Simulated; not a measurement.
# Ta6Al2C4, PBE: a self-consistent calculation at fixed positions

Program: an electronic-structure code (development build), plane waves with its own PAW datasets. The cell is strained, with displaced atoms. It was generated, and needn't be a real material.

## Input

Lengths are in Å, energies in eV and positions fractional. Keys for the starting density, mixing and convergence are left out.

```yaml
crystal:
  lattice:
    - [1.540903, 2.669617, 0.001346]
    - [-1.53999, 2.66909, 0.001749]
    - [-0.002497, 0.011067, 19.08023]
  atoms:
    - { symbol: Ta, position: [0.339197, 0.295906, 0.137074] }
    - { symbol: Ta, position: [0.617143, 0.701786, 0.633261] }
    - { symbol: Ta, position: [0.342083, 0.402982, 0.365736] }
    - { symbol: Ta, position: [0.658755, 0.647817, 0.875053] }
    - { symbol: Ta, position: [0.006147, 0.971119, 0.499512] }
    - { symbol: Ta, position: [0.003933, 0.955229, 0.998238] }
    - { symbol: Al, position: [0.001899, 0.965153, 0.746252] }
    - { symbol: Al, position: [0.004362, 0.013867, 0.246039] }
    - { symbol: C, position: [0.631735, 0.722903, 0.064534] }
    - { symbol: C, position: [0.313144, 0.423141, 0.565736] }
    - { symbol: C, position: [0.678284, 0.679789, 0.430227] }
    - { symbol: C, position: [0.351008, 0.350825, 0.942847] }
kpoints:
  mp_grid: { grid: [7, 7, 1], shift: [0.0, 0.0, 0.0] }
magnetization:
  spin_polarized: false
scf:
  occupations: { method: fermi_dirac }
  lower_state_search: "off"
hamiltonian:
  pseudopotentials: { kind: paw }
  xc: pbe
basis:
  ecutwfc: 420
```

## Result

- Free energy: -61676.4527 eV per cell, -5139.7044 eV per atom (its zero depends on the PAW datasets)
- Energy extrapolated to zero smearing: -61676.4021 eV per cell
- Valence electrons: 100
- k-points at the start of the run: 25
- Spin: not polarised

Electrons near each atom are the smooth valence density's integral over a sphere (radii in Å: Ta 1.40, Al 1.40, C 1.06). The spheres may overlap, only waves up to 11 Å⁻¹ are summed, and the values aren't ionic charges.

| Atom | Electrons |
|---|---|
| Ta 1 | 11.46 |
| Ta 2 | 11.54 |
| Ta 3 | 11.54 |
| Ta 4 | 11.49 |
| Ta 5 | 11.87 |
| Ta 6 | 12.17 |
| Al 7 | 2.15 |
| Al 8 | 2.30 |
| C 9 | 4.15 |
| C 10 | 4.26 |
| C 11 | 4.18 |
| C 12 | 4.39 |

Long-wave Fourier components of the smooth valence density, as the integral over the cell of the density times exp(-iG·r), in electrons:

| h k l | d, Å | Re | Im |
|---|---|---|---|
| 0 0 1 | 19.080 | 0.46 | -0.88 |
| 0 0 2 | 9.540 | 24.9 | 0.08 |
| 0 0 3 | 6.360 | 1.66 | 2.13 |
| 0 0 4 | 4.770 | -16.0 | 3.51 |
| 0 0 5 | 3.816 | 0.10 | 2.66 |
| 0 0 6 | 3.180 | 12.9 | -0.13 |
| 0 0 7 | 2.726 | -0.54 | -1.54 |
| 1 1 0 | 2.669 | 0.08 | 2.60 |
| 1 0 0 | 2.669 | -5.83 | -1.61 |
| 0 1 0 | 2.668 | -4.04 | 5.29 |
| 1 1 1 | 2.644 | 9.12 | -0.11 |
| 1 0 1 | 2.643 | -10.5 | 0.34 |
| 1 1 -1 | 2.643 | -14.4 | -1.36 |
| 1 0 -1 | 2.643 | 10.1 | 1.28 |

This state isn't known to be the ground state.
